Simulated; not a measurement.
# VFe, r2SCAN: a self-consistent calculation at fixed positions

Program: an electronic-structure code (development build), plane waves with its own PAW datasets. The cell is a known structure type with other elements put in, at an estimated volume. It was generated, and needn't be a real material.

## Input

Lengths are in Å, energies in eV and positions fractional. Keys for the starting density, mixing and convergence are left out.

```yaml
crystal:
  lattice:
    - [2.952737, 0.0, 0.0]
    - [0.0, 2.952737, 0.0]
    - [0.0, 0.0, 2.952737]
  atoms:
    - { symbol: V, position: [0.5, 0.5, 0.5] }
    - { symbol: Fe, position: [0.0, 0.0, 0.0] }
kpoints:
  mp_grid: { grid: [6, 6, 6], shift: [0.0, 0.0, 0.0] }
magnetization:
  spin_polarized: false
scf:
  occupations: { method: fermi_dirac, width: 0.0103 }
  lower_state_search: "off"
hamiltonian:
  pseudopotentials: { kind: paw }
  xc: r2scan
basis:
  ecutwfc: 500
```

## Result

- Free energy: -7402.4412 eV per cell, -3701.2206 eV per atom (its zero depends on the PAW datasets)
- Energy extrapolated to zero smearing: -7402.4401 eV per cell
- Valence electrons: 29
- k-points at the start of the run: 20
- Spin: not polarised

Electrons near each atom are the smooth valence density's integral over a sphere (radii in Å: V 1.40, Fe 1.40). The spheres may overlap, only waves up to 11 Å⁻¹ are summed, and the values aren't ionic charges.

| Atom | Electrons |
|---|---|
| V 1 | 12.38 |
| Fe 2 | 15.95 |

Long-wave Fourier components of the smooth valence density, as its integral over the cell times exp(-iG·r), in electrons:

| h k l | d, Å | Re | Im |
|---|---|---|---|
| 0 0 1 | 2.953 | 3.15 | 0.00 |
| 0 1 0 | 2.953 | 3.15 | 0.00 |
| 1 0 0 | 2.953 | 3.15 | 0.00 |
| 0 1 1 | 2.088 | 14.6 | 0.00 |
| 0 1 -1 | 2.088 | 14.6 | 0.00 |
| 1 0 1 | 2.088 | 14.6 | 0.00 |
| 1 0 -1 | 2.088 | 14.6 | 0.00 |
| 1 1 0 | 2.088 | 14.6 | 0.00 |
| 1 -1 0 | 2.088 | 14.6 | 0.00 |
| 1 1 1 | 1.705 | 2.42 | 0.00 |
| 1 1 -1 | 1.705 | 2.42 | 0.00 |
| 1 -1 1 | 1.705 | 2.42 | 0.00 |
| 1 -1 -1 | 1.705 | 2.42 | 0.00 |
| 0 0 2 | 1.476 | 9.36 | 0.00 |

This state isn't known to be the ground state.
